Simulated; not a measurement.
# Sc2O4Cu2, Hartree-Fock: a self-consistent calculation at fixed positions

Program: an electronic-structure code (development build), plane waves with its own PAW datasets. The cell matches entry 1531592 of the Crystallography Open Database, at 1.031 times its volume per atom.

## Input

Lengths are in Å, energies in eV and positions fractional. Keys for the starting density, mixing and convergence are left out.

```yaml
crystal:
  lattice:
    - [1.634724, 2.831424, 0.0]
    - [-1.634724, 2.831424, 0.0]
    - [0.0, 0.0, 11.483123]
  atoms:
    - { symbol: Sc, position: [0.0, 0.0, 0.0] }
    - { symbol: Sc, position: [0.0, 0.0, 0.5] }
    - { symbol: O, position: [0.3333, 0.3334, 0.0894] }
    - { symbol: O, position: [0.6666, 0.6667, 0.5894] }
    - { symbol: O, position: [0.3333, 0.3334, 0.4106] }
    - { symbol: O, position: [0.6667, 0.6667, 0.9106] }
    - { symbol: Cu, position: [0.3333, 0.3334, 0.25] }
    - { symbol: Cu, position: [0.6666, 0.6667, 0.75] }
kpoints:
  mp_grid: { grid: [4, 4, 1], shift: [0, 0, 0] }
magnetization:
  spin_polarized: false
scf:
  occupations: { method: cold, width: 0.0114 }
hamiltonian:
  pseudopotentials: { kind: paw }
  xc: hf
basis:
  ecutwfc: 420
```

## Result

The hybrid ran on the mesh above. Its free energy and density were then corrected to a 6×6×2 mesh, by adding the change that a PBE run showed between the two meshes.

- Free energy: -19650.5005 eV per cell, -2456.3126 eV per atom (its zero depends on the PAW datasets)
- Valence electrons: 84
- k-points at the start of the run: 10
- Spin: not polarised

Electrons near each atom are the smooth valence density's integral over a sphere (radii in Å: Sc 1.40, O 0.95, Cu 1.40). The spheres may overlap, only waves up to 11 Å⁻¹ are summed, and the values aren't ionic charges.

| Atom | Electrons |
|---|---|
| Sc 1 | 9.58 |
| Sc 2 | 9.58 |
| O 3 | 5.91 |
| O 4 | 5.91 |
| O 5 | 5.91 |
| O 6 | 5.91 |
| Cu 7 | 19.05 |
| Cu 8 | 19.05 |

Long-wave Fourier components of the smooth valence density, as its integral over the cell times exp(-iG·r), in electrons:

| h k l | d, Å | Re | Im |
|---|---|---|---|
| 0 0 2 | 5.742 | -7.22 | 0.00 |
| 0 0 4 | 2.871 | 29.5 | 0.00 |
| 0 1 0 | 2.831 | -11.7 | 0.01 |
| 1 0 0 | 2.831 | -11.7 | -0.01 |
| 1 1 0 | 2.831 | -11.7 | 0.00 |
| 0 1 1 | 2.749 | -32.5 | 0.01 |
| 0 1 -1 | 2.749 | 32.5 | -0.01 |
| 1 0 1 | 2.749 | -32.5 | -0.01 |
| 1 0 -1 | 2.749 | 32.5 | 0.01 |
| 1 1 1 | 2.749 | 32.5 | 0.00 |
| 1 1 -1 | 2.749 | -32.5 | 0.00 |
| 0 1 2 | 2.539 | 20.6 | 0.00 |
| 0 1 -2 | 2.539 | 20.6 | 0.00 |
| 1 0 2 | 2.539 | 20.6 | 0.01 |

This state isn't known to be the ground state.
